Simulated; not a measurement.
# LaSe, r2SCAN: a self-consistent calculation at fixed positions

Program: an electronic-structure code (development build), plane waves with its own PAW datasets. The system is an isolated atom, molecule or cluster in a periodic box.

## Input

Lengths are in Å, energies in eV and positions fractional. Keys for the starting density, mixing and convergence are left out.

```yaml
crystal:
  lattice:
    - [11.757003, 0.0, 0.0]
    - [0.0, 12.184324, 0.0]
    - [0.0, 0.0, 9.819634]
  atoms:
    - { symbol: La, position: [0.291163, 0.855738, 0.435321] }
    - { symbol: Se, position: [0.394595, 0.121029, 0.472201] }
kpoints:
  mp_grid: { grid: [1, 1, 1], shift: [0.0, 0.0, 0.0] }
magnetization:
  spin_polarized: false
scf:
  occupations: { method: fermi_dirac }
  lower_state_search: "off"
hamiltonian:
  pseudopotentials: { kind: paw }
  xc: r2scan
basis:
  ecutwfc: 500
```

## Result

- Free energy: -11738.6579 eV per cell, -5869.3290 eV per atom (its zero depends on the PAW datasets)
- Energy extrapolated to zero smearing: -11738.5034 eV per cell
- Valence electrons: 27
- k-points at the start of the run: 1
- Spin: not polarised

Electrons near each atom are the smooth valence density's integral over a sphere (radii in Å: La 1.40, Se 1.40). The spheres may overlap, only waves up to 11 Å⁻¹ are summed, and the values aren't ionic charges.

| Atom | Electrons |
|---|---|
| La 1 | 8.08 |
| Se 2 | 14.68 |

Long-wave Fourier components of the smooth valence density, as its integral over the cell times exp(-iG·r), in electrons:

| h k l | d, Å | Re | Im |
|---|---|---|---|
| 0 1 0 | 12.184 | 17.7 | -3.58 |
| 1 0 0 | 11.757 | -15.1 | -19.2 |
| 0 0 1 | 9.820 | -24.0 | -6.37 |
| 1 1 0 | 8.460 | -10.2 | -5.71 |
| 1 -1 0 | 8.460 | -10.6 | -19.0 |
| 0 1 1 | 7.646 | -15.1 | 0.16 |
| 0 1 -1 | 7.646 | -16.7 | 8.26 |
| 1 0 1 | 7.537 | 8.98 | 19.9 |
| 1 0 -1 | 7.537 | 18.8 | 13.9 |
| 1 1 1 | 6.410 | 7.91 | 5.28 |
| 1 1 -1 | 6.410 | 12.5 | 3.88 |
| 1 -1 1 | 6.410 | 5.21 | 20.7 |
| 1 -1 -1 | 6.410 | 12.9 | 14.1 |
| 0 2 0 | 6.092 | -0.92 | -7.07 |

This state isn't known to be the ground state.
